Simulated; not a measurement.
# N4Li4H8, a composed functional: a self-consistent calculation at fixed positions

Program: an electronic-structure code (development build), plane waves with its own PAW datasets. The cell is a slab in vacuum. It was generated, and needn't be a real material.

## Input

Lengths are in Å, energies in eV and positions fractional. Keys for the starting density, mixing and convergence are left out.

```yaml
crystal:
  lattice:
    - [4.959257, 0.0, 0.0]
    - [0.047474, -4.97796, 0.0]
    - [0.0, 0.0, 21.2355261]
  atoms:
    - { symbol: "N", position: [0.632594, 0.926294, 0.50819155] }
    - { symbol: "N", position: [0.603506, 0.387474, 0.40390689] }
    - { symbol: "N", position: [0.100289, 0.399448, 0.51489064] }
    - { symbol: "N", position: [0.08174, 0.939866, 0.40291002] }
    - { symbol: Li, position: [0.838039, 0.666057, 0.45420639] }
    - { symbol: Li, position: [0.353436, 0.164114, 0.46042663] }
    - { symbol: H, position: [0.472472, 0.795208, 0.51164633] }
    - { symbol: H, position: [0.463276, 0.554674, 0.40027264] }
    - { symbol: H, position: [0.24324, 0.549057, 0.51275659] }
    - { symbol: H, position: [0.214002, 0.76851, 0.40059894] }
    - { symbol: H, position: [0.642735, 0.999312, 0.55818432] }
    - { symbol: H, position: [0.184503, 0.890403, 0.59972737] }
    - { symbol: H, position: [0.10087, 0.343956, 0.55367067] }
    - { symbol: H, position: [0.553911, 0.454115, 0.59461902] }
    - { symbol: Li, position: [0.858882, 0.159009, 0.45889054] }
    - { symbol: Li, position: [0.864568, 0.658113, 0.57107837] }
kpoints:
  mp_grid: { grid: [4, 4, 1], shift: [0.0, 0.0, 0.0] }
magnetization:
  spin_polarized: false
scf:
  occupations: { method: fermi_dirac }
  lower_state_search: "off"
hamiltonian:
  pseudopotentials: { kind: paw }
  xc: { exchange: { pbe: 0.73, slater: 0.27 }, correlation: pbesol }
efield:
  axis: 3
  dipole_correction: true
  amplitude: -0.266
basis:
  ecutwfc: 420
```

## Result

- Free energy: -2457.2235 eV per cell, -153.5765 eV per atom (its zero depends on the PAW datasets)
- Energy extrapolated to zero smearing: -2457.0175 eV per cell
- Valence electrons: 40
- k-points at the start of the run: 10
- Spin: not polarised

Electrons near each atom are the smooth valence density's integral over a sphere (radii in Å: N 1.02, Li 1.40, H 0.66). The spheres may overlap, only waves up to 11 Å⁻¹ are summed, and the values aren't ionic charges.

| Atom | Electrons |
|---|---|
| N 1 | 5.14 |
| N 2 | 4.64 |
| N 3 | 5.38 |
| N 4 | 4.65 |
| Li 5 | 3.22 |
| Li 6 | 3.29 |
| H 7 | 0.94 |
| H 8 | 0.86 |
| H 9 | 0.94 |
| H 10 | 0.88 |
| H 11 | 0.79 |
| H 12 | 0.49 |
| H 13 | 1.30 |
| H 14 | 0.50 |
| Li 15 | 3.67 |
| Li 16 | 2.89 |

Long-wave Fourier components of the smooth valence density, as its integral over the cell times exp(-iG·r), in electrons:

| h k l | d, Å | Re | Im |
|---|---|---|---|
| 0 0 1 | 21.235 | -36.3 | -5.17 |
| 0 0 2 | 10.618 | 26.6 | 8.22 |
| 0 0 3 | 7.079 | -14.6 | -8.03 |
| 0 0 4 | 5.309 | 4.24 | 4.94 |
| 0 1 0 | 4.978 | 0.25 | -0.40 |
| 1 0 0 | 4.959 | 2.15 | 2.71 |
| 0 1 1 | 4.847 | -1.65 | -0.56 |
| 0 1 -1 | 4.847 | 1.04 | 1.60 |
| 1 0 1 | 4.829 | -1.98 | -2.41 |
| 1 0 -1 | 4.829 | -2.11 | -2.85 |
| 0 1 2 | 4.507 | 2.80 | 1.12 |
| 0 1 -2 | 4.507 | -1.91 | -2.78 |
| 1 0 2 | 4.493 | 1.56 | 1.95 |
| 1 0 -2 | 4.493 | 1.89 | 2.80 |

This state isn't known to be the ground state.
